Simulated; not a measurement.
# O4BrGdBi2, PBE: a self-consistent calculation at fixed positions

Program: an electronic-structure code (development build), plane waves with its own PAW datasets. The cell is strained, with displaced atoms. It was generated, and needn't be a real material.

## Input

Lengths are in Å, energies in eV and positions fractional. Keys for the starting density, mixing and convergence are left out.

```yaml
crystal:
  lattice:
    - [3.761358, 0.027339, 0.04818]
    - [0.027339, 3.843473, -0.002922]
    - [0.113433, -0.006878, 8.940201]
  atoms:
    - { symbol: O, position: [0.500022, 0.005657, 0.841641] }
    - { symbol: O, position: [0.985606, 0.482696, 0.848334] }
    - { symbol: O, position: [0.503352, 0.990337, 0.155148] }
    - { symbol: O, position: [0.005531, 0.501819, 0.153101] }
    - { symbol: Br, position: [0.015065, 0.998673, 0.494971] }
    - { symbol: Gd, position: [0.994031, 0.996509, 0.994753] }
    - { symbol: Bi, position: [0.478881, 0.505909, 0.725642] }
    - { symbol: Bi, position: [0.517958, 0.499791, 0.277433] }
kpoints:
  mp_grid: { grid: [5, 5, 2], shift: [0.0, 0.5, 0.5] }
magnetization:
  spin_polarized: false
scf:
  occupations: { method: fermi_dirac }
  lower_state_search: "off"
hamiltonian:
  pseudopotentials: { kind: paw }
  xc: pbe
basis:
  ecutwfc: 420
```

## Result

- Free energy: -39175.6600 eV per cell, -4896.9575 eV per atom (its zero depends on the PAW datasets)
- Energy extrapolated to zero smearing: -39175.3211 eV per cell
- Valence electrons: 79
- k-points at the start of the run: 25
- Spin: not polarised

Electrons near each atom are the smooth valence density's integral over a sphere (radii in Å: O 0.95, Br 1.40, Gd 1.40, Bi 1.40). The spheres may overlap, only waves up to 11 Å⁻¹ are summed, and the values aren't ionic charges.

| Atom | Electrons |
|---|---|
| O 1 | 5.75 |
| O 2 | 5.75 |
| O 3 | 5.72 |
| O 4 | 5.73 |
| Br 5 | 6.11 |
| Gd 6 | 16.00 |
| Bi 7 | 12.86 |
| Bi 8 | 12.84 |

Long-wave Fourier components of the smooth valence density, as its integral over the cell times exp(-iG·r), in electrons:

| h k l | d, Å | Re | Im |
|---|---|---|---|
| 0 0 1 | 8.938 | 19.0 | 0.40 |
| 0 0 2 | 4.469 | -9.73 | 1.51 |
| 0 1 0 | 3.843 | -2.62 | 0.29 |
| 1 0 0 | 3.760 | -2.53 | 0.28 |
| 0 1 -1 | 3.533 | 10.6 | -0.39 |
| 0 1 1 | 3.528 | 11.6 | 0.35 |
| 1 0 1 | 3.498 | 13.2 | 1.20 |
| 1 0 -1 | 3.435 | 9.68 | 0.83 |
| 0 0 3 | 2.979 | -2.57 | 0.40 |
| 0 1 -2 | 2.917 | 25.9 | -0.40 |
| 1 0 2 | 2.914 | 26.7 | 0.81 |
| 0 1 2 | 2.911 | 27.9 | 0.60 |
| 1 0 -2 | 2.842 | 28.0 | -0.46 |
| 1 1 0 | 2.707 | 9.01 | -0.40 |

This state isn't known to be the ground state.
